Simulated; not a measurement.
# IrLiZn2, r2SCAN with spin-orbit coupling: a self-consistent calculation at fixed positions

Program: an electronic-structure code (development build), plane waves with its own PAW datasets. The cell is a known structure type with other elements put in, then strained and with its atoms displaced. It was generated, and needn't be a real material.

## Input

Lengths are in Å, energies in eV and positions fractional. Keys for the starting density, mixing and convergence are left out.

```yaml
crystal:
  lattice:
    - [-0.003033, 2.88154, 2.870129]
    - [2.925911, -0.014447, 2.881544]
    - [2.920188, 2.887233, -0.008725]
  atoms:
    - { symbol: Ir, position: [0.048483, 0.992944, 0.003604] }
    - { symbol: Li, position: [0.537249, 0.467914, 0.568546] }
    - { symbol: Zn, position: [0.234038, 0.241454, 0.216636] }
    - { symbol: Zn, position: [0.816621, 0.69775, 0.713149] }
kpoints:
  mp_grid: { grid: [5, 5, 5], shift: [0.5, 0.0, 0.0] }
magnetization:
  noncollinear: true
  spin_orbit: true
scf:
  occupations: { method: gaussian, width: 0.06 }
hamiltonian:
  pseudopotentials: { kind: paw_fr }
  xc: r2scan
basis:
  ecutwfc: 500
```

## Result

- Free energy: -18775.8763 eV per cell, -4693.9691 eV per atom (its zero depends on the PAW datasets)
- Energy extrapolated to zero smearing: -18775.8749 eV per cell
- Valence electrons: 44
- k-points at the start of the run: 63
- Spin: spinor wavefunctions, with every site's spin moment under 0.01 μB

Electrons near each atom are the smooth valence density's integral over a sphere (radii in Å: Ir 1.40, Li 1.40, Zn 1.40). The spheres may overlap, only waves up to 11 Å⁻¹ are summed, and the values aren't ionic charges.

| Atom | Electrons |
|---|---|
| Ir 1 | 16.41 |
| Li 2 | 3.49 |
| Zn 3 | 12.01 |
| Zn 4 | 11.87 |

Long-wave Fourier components of the smooth valence density, as its integral over the cell times exp(-iG·r), in electrons:

| h k l | d, Å | Re | Im |
|---|---|---|---|
| 0 1 0 | 3.359 | 6.68 | -0.40 |
| 0 0 1 | 3.350 | 9.06 | 0.56 |
| 1 0 0 | 3.341 | 13.1 | -3.58 |
| 1 1 1 | 3.337 | 6.87 | -2.72 |
| 0 1 1 | 2.925 | -3.52 | -6.87 |
| 1 0 1 | 2.892 | -5.43 | -5.29 |
| 1 1 0 | 2.880 | -5.27 | -3.08 |
| 1 -1 0 | 2.059 | 18.3 | -6.79 |
| 1 1 2 | 2.053 | 18.1 | 2.96 |
| 1 2 1 | 2.053 | 18.9 | 3.80 |
| 1 0 -1 | 2.051 | 18.8 | -6.01 |
| 0 1 -1 | 2.048 | 20.0 | 0.89 |
| 2 1 1 | 2.034 | 18.0 | -3.05 |
| 0 2 1 | 1.762 | 5.64 | 2.10 |

This state isn't known to be the ground state.
